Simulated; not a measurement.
# Ag2Nd4O4, r2SCAN +U: a self-consistent calculation at fixed positions

Program: an electronic-structure code (development build), plane waves with its own PAW datasets. The cell is a known structure type with other elements put in, at an estimated volume. It was generated, and needn't be a real material.

## Input

Lengths are in Å, energies in eV and positions fractional. Keys for the starting density, mixing and convergence are left out.

```yaml
crystal:
  lattice:
    - [0.0, 6.771146, 0.0]
    - [6.181524, 0.0, 0.0]
    - [3.090762, 3.385573, -5.014587]
  atoms:
    - { symbol: Ag, position: [0.359, 0.109, 0.782] }
    - { symbol: Ag, position: [0.641, 0.891, 0.218] }
    - { symbol: Nd, position: [0.5, 0.5, 0.0] }
    - { symbol: Nd, position: [0.0, 0.5, 0.0] }
    - { symbol: O, position: [0.834, 0.298, 0.404] }
    - { symbol: O, position: [0.262, 0.298, 0.404] }
    - { symbol: O, position: [0.166, 0.702, 0.596] }
    - { symbol: O, position: [0.738, 0.702, 0.596] }
    - { symbol: Nd, position: [0.0, 0.0, 0.5] }
    - { symbol: Nd, position: [0.0, 0.5, 0.5] }
kpoints:
  mp_grid: { grid: [3, 4, 4], shift: [0.5, 0.0, 0.5] }
magnetization:
  spin_polarized: false
scf:
  occupations: { method: fermi_dirac }
hamiltonian:
  pseudopotentials: { kind: paw }
  xc: r2scan
  hubbard:
    projectors: all-electron-ortho-atomic
    sites: [{ species: Nd, l: f, u_eff: 3.29 }]
basis:
  ecutwfc: 500
```

## Result

- Free energy: -46851.1049 eV per cell, -4685.1105 eV per atom (its zero depends on the PAW datasets)
- Energy extrapolated to zero smearing: -46850.8872 eV per cell
- Valence electrons: 118
- k-points at the start of the run: 24 (the crystal's symmetry wasn't imposed)
- Spin: not polarised

Electrons near each atom are the smooth valence density's integral over a sphere (radii in Å: Ag 1.40, Nd 1.40, O 0.95). The spheres may overlap, only waves up to 11 Å⁻¹ are summed, and the values aren't ionic charges.

| Atom | Electrons |
|---|---|
| Ag 1 | 17.86 |
| Ag 2 | 17.86 |
| Nd 3 | 11.94 |
| Nd 4 | 11.94 |
| O 5 | 5.84 |
| O 6 | 5.84 |
| O 7 | 5.84 |
| O 8 | 5.84 |
| Nd 9 | 11.94 |
| Nd 10 | 11.94 |

Eigenvalues of the Hubbard occupation matrices (for one spin):

- Nd 3 4f: 0.00 0.00 0.02 0.03 0.07 0.57 0.99
- Nd 4 4f: 0.00 0.00 0.02 0.03 0.07 0.57 0.99
- Nd 9 4f: 0.01 0.01 0.02 0.04 0.06 0.55 0.98
- Nd 10 4f: 0.01 0.01 0.02 0.04 0.06 0.55 0.98

Long-wave Fourier components of the smooth valence density, as its integral over the cell times exp(-iG·r), in electrons:

| h k l | d, Å | Re | Im |
|---|---|---|---|
| 1 0 0 | 5.612 | 5.37 | 0.00 |
| 1 0 1 | 5.612 | -5.36 | 0.00 |
| 0 1 0 | 5.262 | -2.00 | 0.00 |
| 0 1 1 | 5.262 | -2.02 | 0.00 |
| 0 0 1 | 5.015 | -11.4 | 0.00 |
| 2 0 1 | 3.386 | -10.3 | 0.00 |
| 1 1 0 | 3.376 | -29.5 | 0.00 |
| 1 -1 1 | 3.376 | 29.5 | 0.00 |
| 1 1 2 | 3.376 | 29.4 | 0.00 |
| 1 -1 -1 | 3.376 | -29.4 | 0.00 |
| 0 2 1 | 3.091 | 44.7 | 0.00 |
| 1 0 2 | 2.998 | 38.1 | 0.00 |
| 1 0 -1 | 2.998 | -38.1 | 0.00 |
| 0 1 2 | 2.941 | -9.95 | 0.00 |

This state isn't known to be the ground state.
